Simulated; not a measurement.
# NW, a composed functional: a self-consistent calculation at fixed positions

Program: an electronic-structure code (development build), plane waves with its own PAW datasets. The cell matches entry 1538664 of the Crystallography Open Database, at 0.971 times its volume per atom.

## Input

Lengths are in Å, energies in eV and positions fractional. Keys for the starting density, mixing and convergence are left out.

```yaml
crystal:
  lattice:
    - [0.0, 2.04452655, 2.04452655]
    - [2.04452655, 0.0, 2.04452655]
    - [2.04452655, 2.04452655, 0.0]
  atoms:
    - { symbol: "N", position: [0.5, 0.5, 0.5] }
    - { symbol: W, position: [0.0, 0.0, 0.0], spin: 1.0 }
kpoints:
  mp_grid: { grid: [7, 7, 7], shift: [0, 0, 0] }
magnetization:
  spin_polarized: true
scf:
  occupations: { method: gaussian, width: 0.0831 }
hamiltonian:
  pseudopotentials: { kind: paw }
  xc: { exchange: pbe, correlation: pbe, exx: { coeff: 0.323 } }
basis:
  ecutwfc: 420
```

## Result

- Free energy: -10765.0355 eV per cell, -5382.5177 eV per atom (its zero depends on the PAW datasets)
- Energy extrapolated to zero smearing: -10765.0353 eV per cell
- Valence electrons: 19
- k-points at the start of the run: 20
- Spin: collinear
- Total spin moment of the cell: about 0.0 μB

Electrons near each atom are the smooth valence density's integral over a sphere (radii in Å: N 1.02, W 1.40). The spheres may overlap, only waves up to 11 Å⁻¹ are summed, and the values aren't ionic charges. The spin moments are the program's own, from other spheres that don't overlap.

| Atom | Electrons | Spin moment, μB |
|---|---|---|
| N 1 | 5.56 | -0.01 |
| W 2 | 13.69 | -0.01 |

Long-wave Fourier components of the smooth valence density, as its integral over the cell times exp(-iG·r), in electrons:

| h k l | d, Å | Re | Im |
|---|---|---|---|
| 0 0 1 | 2.361 | 2.61 | 0.00 |
| 0 1 0 | 2.361 | 2.61 | 0.00 |
| 1 0 0 | 2.361 | 2.61 | 0.00 |
| 1 1 1 | 2.361 | 2.61 | 0.00 |
| 0 1 1 | 2.045 | 6.26 | 0.00 |
| 1 0 1 | 2.045 | 6.26 | 0.00 |
| 1 1 0 | 2.045 | 6.26 | 0.00 |
| 0 1 -1 | 1.446 | 2.53 | 0.00 |
| 1 0 -1 | 1.446 | 2.53 | 0.00 |
| 1 1 2 | 1.446 | 2.53 | 0.00 |
| 1 -1 0 | 1.446 | 2.53 | 0.00 |
| 1 2 1 | 1.446 | 2.53 | 0.00 |
| 2 1 1 | 1.446 | 2.53 | 0.00 |
| 0 1 2 | 1.233 | 0.17 | 0.00 |

This state isn't known to be the ground state.
